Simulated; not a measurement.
# Au2Ag2Te4, PBE: a self-consistent calculation at fixed positions

Program: an electronic-structure code (development build), plane waves with its own PAW datasets. The cell is strained, with displaced atoms. It was generated, and needn't be a real material.

## Input

Lengths are in Å, energies in eV and positions fractional. Keys for the starting density, mixing and convergence are left out.

```yaml
crystal:
  lattice:
    - [5.013693, -0.034166, 0.083488]
    - [-0.029465, 4.450458, -0.045016]
    - [0.126253, -0.075795, 7.297184]
  atoms:
    - { symbol: Au, position: [0.990317, 0.018301, 0.994943] }
    - { symbol: Au, position: [0.015997, 0.025392, 0.500775] }
    - { symbol: Ag, position: [0.503787, 0.514352, 0.987767] }
    - { symbol: Ag, position: [0.519989, 0.489746, 0.498532] }
    - { symbol: Te, position: [0.662549, 0.012239, 0.245012] }
    - { symbol: Te, position: [0.390449, 0.019248, 0.737326] }
    - { symbol: Te, position: [0.086938, 0.517115, 0.24855] }
    - { symbol: Te, position: [0.882011, 0.501586, 0.736816] }
kpoints:
  mp_grid: { grid: [4, 4, 3], shift: [0.0, 0.0, 0.5] }
magnetization:
  spin_polarized: false
scf:
  occupations: { method: fermi_dirac, width: 0.0237 }
  lower_state_search: "off"
hamiltonian:
  pseudopotentials: { kind: paw }
  xc: pbe
basis:
  ecutwfc: 420
```

## Result

- Free energy: -69395.4805 eV per cell, -8674.4351 eV per atom (its zero depends on the PAW datasets)
- Energy extrapolated to zero smearing: -69395.4772 eV per cell
- Valence electrons: 140
- k-points at the start of the run: 26
- Spin: not polarised

Electrons near each atom are the smooth valence density's integral over a sphere (radii in Å: Au 1.40, Ag 1.40, Te 1.40). The spheres may overlap, only waves up to 11 Å⁻¹ are summed, and the values aren't ionic charges.

| Atom | Electrons |
|---|---|
| Au 1 | 18.07 |
| Au 2 | 18.05 |
| Ag 3 | 18.17 |
| Ag 4 | 18.21 |
| Te 5 | 14.33 |
| Te 6 | 14.22 |
| Te 7 | 14.15 |
| Te 8 | 14.25 |

Long-wave Fourier components of the smooth valence density, as its integral over the cell times exp(-iG·r), in electrons:

| h k l | d, Å | Re | Im |
|---|---|---|---|
| 0 0 1 | 7.293 | -1.80 | 1.74 |
| 1 0 0 | 5.011 | 3.02 | 6.57 |
| 0 1 0 | 4.449 | -1.34 | -4.68 |
| 1 0 1 | 4.197 | 3.27 | -3.82 |
| 1 0 -1 | 4.067 | -3.46 | 5.74 |
| 0 1 -1 | 3.833 | -1.09 | 3.53 |
| 0 1 1 | 3.765 | 1.94 | 2.34 |
| 0 0 2 | 3.647 | 12.2 | -1.23 |
| 1 -1 0 | 3.349 | 22.4 | -0.46 |
| 1 1 0 | 3.306 | 23.0 | -3.34 |
| 1 -1 1 | 3.088 | 26.0 | 8.09 |
| 1 1 1 | 3.019 | 26.8 | 1.11 |
| 1 1 -1 | 3.003 | -24.1 | 4.81 |
| 1 -1 -1 | 3.001 | -23.7 | 3.96 |

This state isn't known to be the ground state.
